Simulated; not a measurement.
# Yb4N4, PBE: a self-consistent calculation at fixed positions

Program: an electronic-structure code (development build), plane waves with its own PAW datasets. The cell is strained, with displaced atoms. It was generated, and needn't be a real material.

## Input

Lengths are in Å, energies in eV and positions fractional. Keys for the starting density, mixing and convergence are left out.

```yaml
crystal:
  lattice:
    - [-2.35243, 0.004975, 2.351852]
    - [2.364955, -4.688362, 2.354428]
    - [2.342339, 4.675695, 2.351709]
  atoms:
    - { symbol: Yb, position: [0.98916, 0.998905, 0.98621] }
    - { symbol: Yb, position: [0.946819, 0.508701, 0.500465] }
    - { symbol: Yb, position: [0.477952, 0.009391, 0.518736] }
    - { symbol: Yb, position: [0.527173, 0.501973, 0.982562] }
    - { symbol: "N", position: [0.967994, 0.254401, 0.74055] }
    - { symbol: "N", position: [0.03292, 0.772286, 0.292747] }
    - { symbol: "N", position: [0.511236, 0.227791, 0.253298] }
    - { symbol: "N", position: [0.440917, 0.74032, 0.727526] }
kpoints:
  mp_grid: { grid: [5, 4, 4], shift: [0.5, 0.0, 0.5] }
magnetization:
  spin_polarized: false
scf:
  occupations: { method: fermi_dirac }
  lower_state_search: "off"
hamiltonian:
  pseudopotentials: { kind: paw }
  xc: pbe
basis:
  ecutwfc: 420
```

## Result

- Free energy: -56724.3174 eV per cell, -7090.5397 eV per atom (its zero depends on the PAW datasets)
- Energy extrapolated to zero smearing: -56724.0774 eV per cell
- Valence electrons: 116
- k-points at the start of the run: 40
- Spin: not polarised

Electrons near each atom are the smooth valence density's integral over a sphere (radii in Å: Yb 1.40, N 1.02). The spheres may overlap, only waves up to 11 Å⁻¹ are summed, and the values aren't ionic charges.

| Atom | Electrons |
|---|---|
| Yb 1 | 22.32 |
| Yb 2 | 22.45 |
| Yb 3 | 22.54 |
| Yb 4 | 22.29 |
| N 5 | 4.95 |
| N 6 | 4.84 |
| N 7 | 4.83 |
| N 8 | 4.95 |

Long-wave Fourier components of the smooth valence density, as its integral over the cell times exp(-iG·r), in electrons:

| h k l | d, Å | Re | Im |
|---|---|---|---|
| 0 1 0 | 5.435 | 0.88 | 0.29 |
| 0 0 1 | 5.415 | -2.32 | 6.71 |
| 0 1 -1 | 4.682 | 0.08 | -1.20 |
| 0 1 1 | 3.328 | 0.04 | -0.63 |
| 1 0 0 | 3.326 | -0.47 | 6.31 |
| 1 -1 0 | 2.840 | -1.48 | -10.8 |
| 1 0 1 | 2.836 | 0.23 | -0.75 |
| 1 1 0 | 2.835 | 3.33 | -7.22 |
| 1 0 -1 | 2.833 | 0.31 | 2.80 |
| 0 2 -1 | 2.830 | 1.35 | -1.42 |
| 0 1 -2 | 2.822 | 0.41 | 4.79 |
| 0 2 0 | 2.717 | 48.9 | -3.88 |
| 1 -1 1 | 2.716 | 48.1 | 8.01 |
| 1 1 -1 | 2.708 | 47.3 | 1.35 |

This state isn't known to be the ground state.
